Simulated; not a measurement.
# Ca2HAu, LDA with spin-orbit coupling: a self-consistent calculation at fixed positions

Program: an electronic-structure code (development build), plane waves with its own PAW datasets. The cell is a known structure type with other elements put in, then strained and with its atoms displaced. It was generated, and needn't be a real material.

## Input

Lengths are in Å, energies in eV and positions fractional. Keys for the starting density, mixing and convergence are left out.

```yaml
crystal:
  lattice:
    - [-0.008612, 3.30883, 3.230076]
    - [3.53005, -0.048666, 3.270131]
    - [3.46259, 3.281424, 0.018794]
  atoms:
    - { symbol: Ca, position: [0.262007, 0.254185, 0.244058] }
    - { symbol: Ca, position: [0.405901, 0.584447, 0.546189] }
    - { symbol: H, position: [0.959922, 0.035799, 0.871942] }
    - { symbol: Au, position: [0.798212, 0.701209, 0.898307] }
kpoints:
  mp_grid: { grid: [5, 5, 5], shift: [0.5, 0.0, 0.5] }
magnetization:
  noncollinear: true
  spin_orbit: true
scf:
  occupations: { method: fermi_dirac }
hamiltonian:
  pseudopotentials: { kind: paw_fr }
  xc: lda
basis:
  ecutwfc: 420
```

## Result

- Free energy: -16460.6000 eV per cell, -4115.1500 eV per atom (its zero depends on the PAW datasets)
- Energy extrapolated to zero smearing: -16460.5680 eV per cell
- Valence electrons: 40
- k-points at the start of the run: 63
- Spin: spinor wavefunctions, with every site's spin moment under 0.01 μB

Electrons near each atom are the smooth valence density's integral over a sphere (radii in Å: Ca 1.40, H 0.66, Au 1.40). The spheres may overlap, only waves up to 11 Å⁻¹ are summed, and the values aren't ionic charges.

| Atom | Electrons |
|---|---|
| Ca 1 | 8.67 |
| Ca 2 | 8.95 |
| H 3 | 0.54 |
| Au 4 | 18.05 |

Long-wave Fourier components of the smooth valence density, as its integral over the cell times exp(-iG·r), in electrons:

| h k l | d, Å | Re | Im |
|---|---|---|---|
| 0 1 0 | 3.925 | -9.62 | 10.0 |
| 1 0 0 | 3.863 | -1.11 | 3.19 |
| 1 1 1 | 3.852 | -16.8 | 0.34 |
| 0 0 1 | 3.825 | 5.67 | 4.14 |
| 0 1 1 | 3.500 | -12.1 | 3.44 |
| 1 0 1 | 3.319 | -3.96 | 14.6 |
| 1 1 0 | 3.240 | -11.7 | 0.86 |
| 1 -1 0 | 2.435 | 14.6 | -1.22 |
| 1 2 1 | 2.398 | 15.6 | -8.57 |
| 1 1 2 | 2.382 | 5.72 | -10.5 |
| 1 0 -1 | 2.357 | 14.8 | 7.81 |
| 0 1 -1 | 2.326 | 11.6 | 6.53 |
| 2 1 1 | 2.311 | 11.4 | -6.80 |
| 0 2 1 | 2.109 | -2.71 | 0.66 |

This state isn't known to be the ground state.
